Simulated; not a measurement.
# S4Cs2Nd2, PBEsol: a self-consistent calculation at fixed positions

Program: an electronic-structure code (development build), plane waves with its own PAW datasets. The cell is a known structure type with other elements put in, then strained and with its atoms displaced. It was generated, and needn't be a real material.

## Input

Lengths are in Å, energies in eV and positions fractional. Keys for the starting density, mixing and convergence are left out.

```yaml
crystal:
  lattice:
    - [3.901655, 0.004455, 0.067247]
    - [-1.946969, 3.508352, -0.068974]
    - [0.251261, -0.152518, 15.503264]
  atoms:
    - { symbol: S, position: [0.29859, 0.650864, 0.430158] }
    - { symbol: S, position: [0.643717, 0.313555, 0.93154] }
    - { symbol: S, position: [0.354166, 0.678649, 0.068401] }
    - { symbol: S, position: [0.693764, 0.32117, 0.572769] }
    - { symbol: Cs, position: [0.682277, 0.348103, 0.247467] }
    - { symbol: Cs, position: [0.345264, 0.653848, 0.750686] }
    - { symbol: Nd, position: [0.998802, 0.995412, 0.491675] }
    - { symbol: Nd, position: [0.971431, 0.98445, 0.007116] }
kpoints:
  mp_grid: { grid: [5, 5, 2], shift: [0.5, 0.0, 0.0] }
magnetization:
  spin_polarized: false
scf:
  occupations: { method: fermi_dirac }
  lower_state_search: "off"
hamiltonian:
  pseudopotentials: { kind: paw }
  xc: pbesol
basis:
  ecutwfc: 420
```

## Result

- Free energy: -29190.5421 eV per cell, -3648.8178 eV per atom (its zero depends on the PAW datasets)
- Energy extrapolated to zero smearing: -29190.0017 eV per cell
- Valence electrons: 70
- k-points at the start of the run: 26
- Spin: not polarised

Electrons near each atom are the smooth valence density's integral over a sphere (radii in Å: S 1.32, Cs 1.40, Nd 1.40). The spheres may overlap, only waves up to 11 Å⁻¹ are summed, and the values aren't ionic charges.

| Atom | Electrons |
|---|---|
| S 1 | 5.64 |
| S 2 | 5.50 |
| S 3 | 5.68 |
| S 4 | 5.48 |
| Cs 5 | 6.70 |
| Cs 6 | 6.69 |
| Nd 7 | 12.01 |
| Nd 8 | 12.05 |

Long-wave Fourier components of the smooth valence density, as its integral over the cell times exp(-iG·r), in electrons:

| h k l | d, Å | Re | Im |
|---|---|---|---|
| 0 0 1 | 15.494 | 0.27 | -1.20 |
| 0 0 2 | 7.747 | 23.5 | -0.11 |
| 0 0 3 | 5.165 | 0.18 | -2.96 |
| 0 0 4 | 3.874 | 22.8 | 0.53 |
| 0 1 0 | 3.510 | 4.87 | 0.66 |
| 0 1 -1 | 3.438 | 1.70 | 1.16 |
| 1 0 0 | 3.413 | 5.21 | 1.69 |
| 0 1 1 | 3.409 | -0.70 | 0.23 |
| 1 -1 0 | 3.405 | 4.57 | 1.07 |
| 1 -1 1 | 3.353 | -1.16 | 0.12 |
| 1 0 1 | 3.347 | -0.13 | 0.03 |
| 1 0 -1 | 3.320 | -3.53 | 2.72 |
| 1 -1 -1 | 3.299 | 3.01 | 0.94 |
| 0 1 -2 | 3.221 | 14.6 | 0.83 |

This state isn't known to be the ground state.
